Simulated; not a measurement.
# Cs2Ho2Zn2Te6, PBE: a self-consistent calculation at fixed positions

Program: an electronic-structure code (development build), plane waves with its own PAW datasets. The cell is a slab in vacuum. It was generated, and needn't be a real material.

## Input

Lengths are in Å, energies in eV and positions fractional. Keys for the starting density, mixing and convergence are left out.

```yaml
crystal:
  lattice:
    - [4.335004, 0.0, 0.0]
    - [2.221366, 8.313143, 0.0]
    - [0.0, 0.0, 19.130181]
  atoms:
    - { symbol: Cs, position: [0.8151, 0.513603, 0.462982] }
    - { symbol: Cs, position: [0.266147, 0.516194, 0.157838] }
    - { symbol: Ho, position: [0.02542, 0.969789, 0.015957] }
    - { symbol: Ho, position: [0.027687, 0.019518, 0.312468] }
    - { symbol: Zn, position: [0.5325, 0.094897, 0.473262] }
    - { symbol: Zn, position: [0.525963, 0.918529, 0.176623] }
    - { symbol: Te, position: [0.397643, 0.25558, 0.577507] }
    - { symbol: Te, position: [0.677174, 0.749242, 0.283843] }
    - { symbol: Te, position: [0.561167, 0.7673, 0.056122] }
    - { symbol: Te, position: [0.407557, 0.234539, 0.346247] }
    - { symbol: Te, position: [0.15402, 0.900359, 0.467583] }
    - { symbol: Te, position: [0.892845, 0.127141, 0.152643] }
kpoints:
  mp_grid: { grid: [4, 2, 1], shift: [0.5, 0.5, 0.0] }
magnetization:
  spin_polarized: false
scf:
  occupations: { method: fermi_dirac }
  lower_state_search: "off"
hamiltonian:
  pseudopotentials: { kind: paw }
  xc: pbe
basis:
  ecutwfc: 420
```

## Result

- Free energy: -82501.6319 eV per cell, -6875.1360 eV per atom (its zero depends on the PAW datasets)
- Energy extrapolated to zero smearing: -82500.8492 eV per cell
- Valence electrons: 180
- k-points at the start of the run: 4
- Spin: not polarised

Electrons near each atom are the smooth valence density's integral over a sphere (radii in Å: Cs 1.40, Ho 1.40, Zn 1.40, Te 1.40). The spheres may overlap, only waves up to 11 Å⁻¹ are summed, and the values aren't ionic charges.

| Atom | Electrons |
|---|---|
| Cs 1 | 6.69 |
| Cs 2 | 6.70 |
| Ho 3 | 19.09 |
| Ho 4 | 18.94 |
| Zn 5 | 11.35 |
| Zn 6 | 11.27 |
| Te 7 | 14.07 |
| Te 8 | 14.19 |
| Te 9 | 14.35 |
| Te 10 | 14.26 |
| Te 11 | 14.13 |
| Te 12 | 14.20 |

Long-wave Fourier components of the smooth valence density, as the integral over the cell of the density times exp(-iG·r), in electrons:

| h k l | d, Å | Re | Im |
|---|---|---|---|
| 0 0 1 | 19.130 | -15.5 | -85.6 |
| 0 0 2 | 9.565 | 22.6 | -9.36 |
| 0 1 0 | 8.313 | 67.3 | 0.04 |
| 0 1 1 | 7.624 | 15.2 | -4.24 |
| 0 1 -1 | 7.624 | -5.08 | 65.1 |
| 0 0 3 | 6.377 | 5.27 | -9.43 |
| 0 1 2 | 6.274 | 12.7 | 5.98 |
| 0 1 -2 | 6.274 | 10.8 | -1.36 |
| 0 1 3 | 5.060 | 21.7 | -0.75 |
| 0 1 -3 | 5.060 | -0.15 | 13.0 |
| 0 0 4 | 4.782 | 15.7 | -24.4 |
| 1 1 0 | 4.201 | 6.96 | -2.34 |
| 1 0 0 | 4.188 | -5.54 | -3.17 |
| 0 2 0 | 4.157 | 5.36 | 0.09 |

This state isn't known to be the ground state. Spin polarisation was switched off, and a magnetic state may lie much lower.
